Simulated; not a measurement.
# RhO2H2, B3LYP: a self-consistent calculation at fixed positions

Program: an electronic-structure code (development build), plane waves with its own PAW datasets. The cell is a known structure type with other elements put in, then strained and with its atoms displaced. It was generated, and needn't be a real material.

## Input

Lengths are in Å, energies in eV and positions fractional. Keys for the starting density, mixing and convergence are left out.

```yaml
crystal:
  lattice:
    - [3.172625, 0.00491, -0.080666]
    - [-1.582061, 2.721748, 0.068605]
    - [-0.118827, 0.04809, 4.499961]
  atoms:
    - { symbol: Rh, position: [0.99694, 0.012389, 0.002329], spin: 1.0 }
    - { symbol: O, position: [0.328007, 0.689222, 0.203428] }
    - { symbol: O, position: [0.648987, 0.313374, 0.755486] }
    - { symbol: H, position: [0.325941, 0.664928, 0.445133] }
    - { symbol: H, position: [0.666596, 0.33934, 0.564209] }
kpoints:
  mp_grid: { grid: [7, 7, 4], shift: [0, 0, 0] }
magnetization:
  spin_polarized: true
scf:
  occupations: { method: fermi_dirac }
hamiltonian:
  pseudopotentials: { kind: paw }
  xc: b3lyp
basis:
  ecutwfc: 420
```

## Result

- Free energy: -7582.7822 eV per cell, -1516.5564 eV per atom (its zero depends on the PAW datasets)
- Energy extrapolated to zero smearing: -7582.7821 eV per cell
- Valence electrons: 31
- k-points at the start of the run: 99
- Spin: collinear
- Total spin moment of the cell: about 1.0 μB

Electrons near each atom are the smooth valence density's integral over a sphere (radii in Å: Rh 1.40, O 0.95, H 0.66). The spheres may overlap, only waves up to 11 Å⁻¹ are summed, and the values aren't ionic charges. The spin moments are the program's own, from other spheres that don't overlap.

| Atom | Electrons | Spin moment, μB |
|---|---|---|
| Rh 1 | 16.59 | 0.65 |
| O 2 | 5.88 | 0.06 |
| O 3 | 6.03 | 0.03 |
| H 4 | 0.81 | 0.00 |
| H 5 | 1.39 | 0.00 |

Long-wave Fourier components of the smooth valence density, as its integral over the cell times exp(-iG·r), in electrons:

| h k l | d, Å | Re | Im |
|---|---|---|---|
| 0 0 1 | 4.495 | 14.0 | 0.11 |
| 1 0 0 | 2.744 | 4.99 | -0.09 |
| 1 -1 0 | 2.735 | 4.58 | 0.50 |
| 0 1 0 | 2.724 | 6.15 | -0.78 |
| 1 -1 -1 | 2.396 | 1.91 | 1.34 |
| 1 0 -1 | 2.379 | 14.7 | 0.03 |
| 0 1 1 | 2.352 | 15.2 | -0.06 |
| 0 1 -1 | 2.308 | 1.36 | 0.49 |
| 1 0 1 | 2.307 | 1.82 | -1.35 |
| 1 -1 1 | 2.281 | 13.8 | 1.73 |
| 0 0 2 | 2.247 | 1.88 | -2.02 |
| 1 -1 -2 | 1.786 | 7.16 | 0.44 |
| 1 0 -2 | 1.769 | 8.63 | -0.54 |
| 0 1 2 | 1.752 | 7.77 | 0.31 |

This state isn't known to be the ground state.
